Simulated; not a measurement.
# Cu3AlSe4S, PBE +U: a self-consistent calculation at fixed positions

Program: an electronic-structure code (development build), plane waves with its own PAW datasets. The cell is a crystal's, with a point defect. It was generated, and needn't be a real material.

## Input

Lengths are in Å, energies in eV and positions fractional. Keys for the starting density, mixing and convergence are left out.

```yaml
crystal:
  lattice:
    - [5.811914, -0.000424, -0.000995]
    - [-0.000424, 5.779603, -0.017087]
    - [-0.000995, -0.017087, 5.73968]
  atoms:
    - { symbol: Cu, position: [0.991858, 0.503879, 0.497919], spin: 1.0 }
    - { symbol: Cu, position: [0.496543, 0.989151, 0.490561], spin: 1.0 }
    - { symbol: Cu, position: [0.494494, 0.501356, 0.004098], spin: 1.0 }
    - { symbol: Al, position: [0.503044, 0.499991, 0.498236] }
    - { symbol: Se, position: [0.260499, 0.24818, 0.256268] }
    - { symbol: Se, position: [0.257934, 0.743233, 0.747371] }
    - { symbol: Se, position: [0.747038, 0.744795, 0.252736] }
    - { symbol: Se, position: [0.751528, 0.249994, 0.744973] }
    - { symbol: S, position: [0.171621, 0.784834, 0.149403] }
kpoints:
  mp_grid: { grid: [3, 3, 3], shift: [0.0, 0.0, 0.0] }
magnetization:
  spin_polarized: true
scf:
  occupations: { method: fermi_dirac, width: 0.1156 }
  lower_state_search: "off"
hamiltonian:
  pseudopotentials: { kind: paw }
  xc: pbe
  hubbard:
    projectors: all-electron-ortho-atomic
    sites: [{ species: Cu, l: d, u_eff: 6.07 }]
total_charge: 1
basis:
  ecutwfc: 420
```

## Result

- Free energy: -43197.8429 eV per cell, -4799.7603 eV per atom (its zero depends on the PAW datasets)
- Energy extrapolated to zero smearing: -43197.7359 eV per cell
- Valence electrons: 129
- k-points at the start of the run: 14
- Spin: collinear, with every site's spin moment under 0.01 μB

Electrons near each atom are the smooth valence density's integral over a sphere (radii in Å: Cu 1.40, Al 1.40, Se 1.40, S 1.32). The spheres may overlap, only waves up to 11 Å⁻¹ are summed, and the values aren't ionic charges.

| Atom | Electrons |
|---|---|
| Cu 1 | 18.49 |
| Cu 2 | 18.50 |
| Cu 3 | 18.54 |
| Al 4 | 2.11 |
| Se 5 | 14.92 |
| Se 6 | 15.01 |
| Se 7 | 14.96 |
| Se 8 | 14.88 |
| S 9 | 5.03 |

Long-wave Fourier components of the smooth valence density, as its integral over the cell times exp(-iG·r), in electrons:

| h k l | d, Å | Re | Im |
|---|---|---|---|
| 1 0 0 | 5.812 | -18.9 | -4.03 |
| 0 1 0 | 5.779 | -19.2 | 6.15 |
| 0 0 1 | 5.740 | -18.0 | -5.43 |
| 1 -1 0 | 4.098 | -17.9 | -2.04 |
| 1 1 0 | 4.098 | -11.5 | -0.68 |
| 0 1 -1 | 4.085 | -17.6 | 2.44 |
| 1 0 -1 | 4.085 | -11.4 | -3.26 |
| 1 0 1 | 4.083 | -16.8 | -2.52 |
| 0 1 1 | 4.061 | -11.6 | 0.01 |
| 1 1 -1 | 3.342 | 45.9 | -41.9 |
| 1 -1 1 | 3.342 | 39.9 | -43.5 |
| 1 -1 -1 | 3.329 | 47.1 | 43.5 |
| 1 1 1 | 3.328 | 47.4 | 47.1 |
| 2 0 0 | 2.906 | -0.22 | 3.36 |

This state isn't known to be the ground state.
